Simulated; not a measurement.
# Hg2Yb2, a composed functional: a self-consistent calculation at fixed positions

Program: an electronic-structure code (development build), plane waves with its own PAW datasets. The cell is strained, with displaced atoms. It was generated, and needn't be a real material.

## Input

Lengths are in Å, energies in eV and positions fractional. Keys for the starting density, mixing and convergence are left out.

```yaml
crystal:
  lattice:
    - [3.766777, -0.001486, -3.748668]
    - [0.008497, 3.757176, 0.009983]
    - [3.82365, 0.01848, 3.805541]
  atoms:
    - { symbol: Hg, position: [0.06436, 0.966364, 0.01163] }
    - { symbol: Hg, position: [0.460844, 0.051184, 0.537611] }
    - { symbol: Yb, position: [0.032418, 0.510031, 0.529314] }
    - { symbol: Yb, position: [0.567545, 0.417629, 0.997245] }
kpoints:
  mp_grid: { grid: [4, 5, 4], shift: [0.0, 0.0, 0.5] }
magnetization:
  spin_polarized: false
scf:
  occupations: { method: fermi_dirac }
  lower_state_search: standard
hamiltonian:
  pseudopotentials: { kind: paw }
  xc: { exchange: r2scan, correlation: pbe }
basis:
  ecutwfc: 500
```

## Result

- Free energy: -55261.0305 eV per cell, -13815.2576 eV per atom (its zero depends on the PAW datasets)
- Energy extrapolated to zero smearing: -55260.9218 eV per cell
- Valence electrons: 88
- k-points at the start of the run: 40
- Spin: not polarised

Electrons near each atom are the smooth valence density's integral over a sphere (radii in Å: Hg 1.40, Yb 1.40). The spheres may overlap, only waves up to 11 Å⁻¹ are summed, and the values aren't ionic charges.

| Atom | Electrons |
|---|---|
| Hg 1 | 18.65 |
| Hg 2 | 18.69 |
| Yb 3 | 22.00 |
| Yb 4 | 21.98 |

Long-wave Fourier components of the smooth valence density, as the integral over the cell of the density times exp(-iG·r), in electrons:

| h k l | d, Å | Re | Im |
|---|---|---|---|
| 0 0 1 | 5.394 | 0.78 | 6.95 |
| 1 0 0 | 5.314 | 0.56 | -6.53 |
| 1 0 1 | 3.795 | -6.17 | 7.68 |
| 1 0 -1 | 3.777 | -8.10 | 10.3 |
| 0 1 0 | 3.757 | -6.05 | -9.54 |
| 0 1 1 | 3.093 | 3.68 | -4.04 |
| 0 1 -1 | 3.073 | 1.46 | -1.29 |
| 1 -1 0 | 3.069 | -6.98 | -25.3 |
| 1 1 0 | 3.067 | 0.34 | 4.54 |
| 0 0 2 | 2.697 | 51.0 | -11.8 |
| 1 1 1 | 2.676 | 50.5 | -11.4 |
| 1 -1 -1 | 2.671 | 41.4 | -9.54 |
| 1 -1 1 | 2.664 | 42.8 | -20.5 |
| 2 0 0 | 2.657 | 41.5 | -20.2 |

This state isn't known to be the ground state.
